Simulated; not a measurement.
# ZrK2B2O6, a composed functional: a self-consistent calculation at fixed positions

Program: an electronic-structure code (development build), plane waves with its own PAW datasets. The cell is a slab in vacuum. It was generated, and needn't be a real material.

## Input

Lengths are in Å, energies in eV and positions fractional. Keys for the starting density, mixing and convergence are left out.

```yaml
crystal:
  lattice:
    - [5.468435, 0.0, 0.0]
    - [2.827339, 4.559454, 0.0]
    - [0.0, 0.0, 17.806696]
  atoms:
    - { symbol: Zr, position: [0.094045, 0.100155, 0.100808] }
    - { symbol: K, position: [0.435314, 0.44394, 0.223482] }
    - { symbol: K, position: [0.097847, 0.115243, 0.308369] }
    - { symbol: B, position: [0.421477, 0.43666, 0.027012] }
    - { symbol: B, position: [0.758416, 0.770749, 0.168149] }
    - { symbol: O, position: [0.272555, 0.280793, 0.024432] }
    - { symbol: O, position: [0.285028, 0.727466, 0.024711] }
    - { symbol: O, position: [0.728785, 0.286271, 0.0267] }
    - { symbol: O, position: [0.917579, 0.476222, 0.166617] }
    - { symbol: O, position: [0.916597, 0.924215, 0.167191] }
    - { symbol: O, position: [0.461029, 0.930633, 0.168305] }
kpoints:
  mp_grid: { grid: [4, 4, 1], shift: [0.0, 0.5, 0.0] }
magnetization:
  spin_polarized: false
scf:
  occupations: { method: fermi_dirac }
  lower_state_search: "off"
hamiltonian:
  pseudopotentials: { kind: paw }
  xc: { exchange: { b88: 0.22, rpw86: 0.78 }, correlation: vwn5 }
basis:
  ecutwfc: 420
```

## Result

- Free energy: -11225.5682 eV per cell, -1020.5062 eV per atom (its zero depends on the PAW datasets)
- Energy extrapolated to zero smearing: -11225.5104 eV per cell
- Valence electrons: 72
- k-points at the start of the run: 8
- Spin: not polarised

Electrons near each atom are the smooth valence density's integral over a sphere (radii in Å: Zr 1.40, K 1.40, B 1.15, O 0.95). The spheres may overlap, only waves up to 11 Å⁻¹ are summed, and the values aren't ionic charges.

| Atom | Electrons |
|---|---|
| Zr 1 | 10.14 |
| K 2 | 7.86 |
| K 3 | 7.81 |
| B 4 | 5.01 |
| B 5 | 5.03 |
| O 6 | 5.74 |
| O 7 | 5.85 |
| O 8 | 5.76 |
| O 9 | 5.96 |
| O 10 | 5.86 |
| O 11 | 5.92 |

Long-wave Fourier components of the smooth valence density, as its integral over the cell times exp(-iG·r), in electrons:

| h k l | d, Å | Re | Im |
|---|---|---|---|
| 0 0 1 | 17.807 | 38.8 | -44.9 |
| 0 0 2 | 8.903 | -1.54 | -31.3 |
| 0 0 3 | 5.936 | -2.34 | -7.51 |
| 1 1 0 | 4.732 | 8.74 | -9.36 |
| 1 0 0 | 4.647 | 6.19 | -11.3 |
| 1 1 1 | 4.573 | -1.74 | -4.50 |
| 1 1 -1 | 4.573 | 12.9 | 0.73 |
| 0 1 0 | 4.559 | 5.31 | -11.6 |
| 1 0 1 | 4.497 | -4.04 | -11.8 |
| 1 0 -1 | 4.497 | 5.12 | 0.16 |
| 0 0 4 | 4.452 | 5.01 | -1.74 |
| 0 1 1 | 4.417 | -4.89 | -11.2 |
| 0 1 -1 | 4.417 | 5.25 | -0.03 |
| 1 1 2 | 4.178 | 2.88 | 2.06 |

This state isn't known to be the ground state.
